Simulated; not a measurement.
# Se2NdRb, PBE +U with spin-orbit coupling: a self-consistent calculation at fixed positions

Program: an electronic-structure code (development build), plane waves with its own PAW datasets. The cell is a known structure type with other elements put in, at an estimated volume. It was generated, and needn't be a real material.

## Input

Lengths are in Å, energies in eV and positions fractional. Keys for the starting density, mixing and convergence are left out.

```yaml
crystal:
  lattice:
    - [4.406952, 0.0, 0.0]
    - [-2.203476, 3.816534, 0.0]
    - [0.0, -2.544353, 7.859905]
  atoms:
    - { symbol: Se, position: [0.2351, 0.4702, 0.7053] }
    - { symbol: Se, position: [0.7649, 0.5298, 0.2947] }
    - { symbol: Nd, position: [0.5, 0.0, 0.5] }
    - { symbol: Rb, position: [0.0, 0.0, 0.0] }
kpoints:
  mp_grid: { grid: [5, 5, 3], shift: [0.0, 0.0, 0.0] }
magnetization:
  noncollinear: true
  spin_orbit: true
scf:
  occupations: { method: fermi_dirac }
hamiltonian:
  pseudopotentials: { kind: paw_fr }
  xc: pbe
  hubbard:
    projectors: all-electron-ortho-atomic
    sites: [{ species: Nd, l: f, u_eff: 6.05 }]
basis:
  ecutwfc: 420
```

## Result

- Free energy: -21547.7121 eV per cell, -5386.9280 eV per atom (its zero depends on the PAW datasets)
- Energy extrapolated to zero smearing: -21547.6573 eV per cell
- Valence electrons: 55
- k-points at the start of the run: 24
- Spin: spinor wavefunctions, with every site's spin moment under 0.01 μB

Electrons near each atom are the smooth valence density's integral over a sphere (radii in Å: Se 1.40, Nd 1.40, Rb 1.40). The spheres may overlap, only waves up to 11 Å⁻¹ are summed, and the values aren't ionic charges.

| Atom | Electrons |
|---|---|
| Se 1 | 15.06 |
| Se 2 | 15.06 |
| Nd 3 | 11.40 |
| Rb 4 | 7.49 |

Eigenvalues of the Hubbard occupation matrices (spin and orbital together):

- Nd 3 4f: 0.00 0.00 0.00 0.00 0.01 0.01 0.01 0.01 0.01 0.01 0.64 0.64 1.00 1.00

Long-wave Fourier components of the smooth valence density, as its integral over the cell times exp(-iG·r), in electrons:

| h k l | d, Å | Re | Im |
|---|---|---|---|
| 0 0 1 | 7.860 | -12.8 | 0.00 |
| 0 0 2 | 3.930 | -7.47 | 0.00 |
| 0 1 -1 | 3.768 | -0.58 | 0.00 |
| 1 0 0 | 3.768 | -0.58 | 0.00 |
| 1 -1 0 | 3.768 | -0.58 | 0.00 |
| 0 1 0 | 3.631 | -10.9 | 0.00 |
| 1 0 -1 | 3.631 | -10.9 | 0.00 |
| 1 -1 1 | 3.631 | -10.9 | 0.00 |
| 0 1 -2 | 3.204 | 32.8 | 0.00 |
| 1 0 1 | 3.204 | 32.8 | 0.00 |
| 1 -1 -1 | 3.204 | 32.8 | 0.00 |
| 1 0 -2 | 2.967 | 7.45 | 0.00 |
| 1 -1 2 | 2.967 | 7.45 | 0.00 |
| 0 1 1 | 2.967 | 7.45 | 0.00 |

A later search on this cell and these settings reached a state 735 meV per atom lower, so the state above isn't the ground state. An open f shell has many self-consistent states, and a run often ends in a higher one.
